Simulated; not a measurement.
# Li2Zn2, PBE: a self-consistent calculation at fixed positions

Program: an electronic-structure code (development build), plane waves with its own PAW datasets. The cell is strained, with displaced atoms. It was generated, and needn't be a real material.

## Input

Lengths are in Å, energies in eV and positions fractional. Keys for the starting density, mixing and convergence are left out.

```yaml
crystal:
  lattice:
    - [0.035782, 3.120889, 3.271912]
    - [3.129771, 0.001564, 3.306131]
    - [3.039092, 3.064429, 0.092243]
  atoms:
    - { symbol: Li, position: [0.99343, 0.007143, 0.972833] }
    - { symbol: Li, position: [0.245373, 0.301452, 0.230904] }
    - { symbol: Zn, position: [0.582123, 0.4246, 0.594395] }
    - { symbol: Zn, position: [0.726683, 0.69562, 0.701112] }
kpoints:
  mp_grid: { grid: [5, 5, 5], shift: [0.0, 0.5, 0.5] }
magnetization:
  spin_polarized: false
scf:
  occupations: { method: fermi_dirac }
  lower_state_search: "off"
hamiltonian:
  pseudopotentials: { kind: paw }
  xc: pbe
basis:
  ecutwfc: 420
```

## Result

- Free energy: -7046.3598 eV per cell, -1761.5900 eV per atom (its zero depends on the PAW datasets)
- Energy extrapolated to zero smearing: -7046.3363 eV per cell
- Valence electrons: 30
- k-points at the start of the run: 63
- Spin: not polarised

Electrons near each atom are the smooth valence density's integral over a sphere (radii in Å: Li 1.40, Zn 1.40). The spheres may overlap, only waves up to 11 Å⁻¹ are summed, and the values aren't ionic charges.

| Atom | Electrons |
|---|---|
| Li 1 | 2.86 |
| Li 2 | 2.90 |
| Zn 3 | 11.59 |
| Zn 4 | 11.56 |

Long-wave Fourier components of the smooth valence density, as its integral over the cell times exp(-iG·r), in electrons:

| h k l | d, Å | Re | Im |
|---|---|---|---|
| 0 1 0 | 3.663 | -10.0 | 2.45 |
| 1 1 1 | 3.662 | 1.61 | 1.46 |
| 1 0 0 | 3.610 | -7.27 | 11.8 |
| 0 0 1 | 3.524 | -8.10 | 12.2 |
| 1 1 0 | 3.240 | 1.12 | -3.95 |
| 1 0 1 | 3.091 | -3.94 | -11.3 |
| 0 1 1 | 3.064 | 1.72 | -5.58 |
| 1 2 1 | 2.273 | 12.7 | 4.57 |
| 2 1 1 | 2.258 | 9.91 | -0.60 |
| 0 1 -1 | 2.216 | 13.1 | 5.27 |
| 1 -1 0 | 2.196 | 13.4 | -6.37 |
| 1 0 -1 | 2.183 | 16.5 | -0.90 |
| 1 1 2 | 2.156 | 8.16 | 0.12 |
| 2 2 1 | 1.964 | -10.0 | 4.56 |

This state isn't known to be the ground state.
